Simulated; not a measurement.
# Mg3Sb2, a composed functional: a self-consistent calculation at fixed positions

Program: an electronic-structure code (development build), plane waves with its own PAW datasets. The cell is a known structure type with other elements put in, at an estimated volume, with no exact symmetry. It was generated, and needn't be a real material.

## Input

Lengths are in Å, energies in eV and positions fractional. Keys for the starting density, mixing and convergence are left out.

```yaml
crystal:
  lattice:
    - [4.46308514, -0.02934126, 0.04021335]
    - [-2.2569524, 4.0110904, -0.00751653]
    - [0.06357642, 0.02298452, 7.01373002]
  atoms:
    - { symbol: Mg, position: [0.314598, 0.680086, 0.610889] }
    - { symbol: Mg, position: [0.619813, 0.363707, 0.367072] }
    - { symbol: Sb, position: [0.290307, 0.665311, 0.237385] }
    - { symbol: Sb, position: [0.715508, 0.42468, 0.786137] }
    - { symbol: Mg, position: [0.917298, 0.972255, 0.980785] }
kpoints:
  mp_grid: { grid: [5, 5, 3], shift: [0.0, 0.0, 0.0] }
magnetization:
  spin_polarized: false
scf:
  occupations: { method: fermi_dirac, width: 0.0638 }
  lower_state_search: "off"
hamiltonian:
  pseudopotentials: { kind: paw }
  xc: { exchange: { pbe: 0.5, rpbe: 0.5 }, correlation: lda }
basis:
  ecutwfc: 420
```

## Result

- Free energy: -18907.6843 eV per cell, -3781.5369 eV per atom (its zero depends on the PAW datasets)
- Energy extrapolated to zero smearing: -18907.6834 eV per cell
- Valence electrons: 60
- k-points at the start of the run: 38
- Spin: not polarised

Electrons near each atom are the smooth valence density's integral over a sphere (radii in Å: Mg 1.40, Sb 1.40). The spheres may overlap, only waves up to 11 Å⁻¹ are summed, and the values aren't ionic charges.

| Atom | Electrons |
|---|---|
| Mg 1 | 9.06 |
| Mg 2 | 9.00 |
| Sb 3 | 13.42 |
| Sb 4 | 13.41 |
| Mg 5 | 8.82 |

Long-wave Fourier components of the smooth valence density, as its integral over the cell times exp(-iG·r), in electrons:

| h k l | d, Å | Re | Im |
|---|---|---|---|
| 0 0 1 | 7.013 | 0.00 | -0.11 |
| 0 1 0 | 3.996 | -16.3 | 7.09 |
| 1 -1 0 | 3.918 | -8.64 | -2.16 |
| 1 0 0 | 3.875 | -7.10 | 2.16 |
| 0 0 2 | 3.506 | -11.3 | 4.81 |
| 0 1 1 | 3.482 | 15.1 | -1.63 |
| 0 1 -1 | 3.462 | 6.34 | 0.71 |
| 1 -1 1 | 3.439 | 16.9 | 4.07 |
| 1 0 1 | 3.419 | 0.29 | 10.4 |
| 1 -1 -1 | 3.402 | 2.86 | -0.82 |
| 1 0 -1 | 3.365 | 22.7 | 3.57 |
| 0 1 2 | 2.644 | 30.0 | -3.20 |
| 1 -1 2 | 2.629 | 27.8 | 10.7 |
| 0 1 -2 | 2.627 | 3.28 | 1.65 |

This state isn't known to be the ground state.
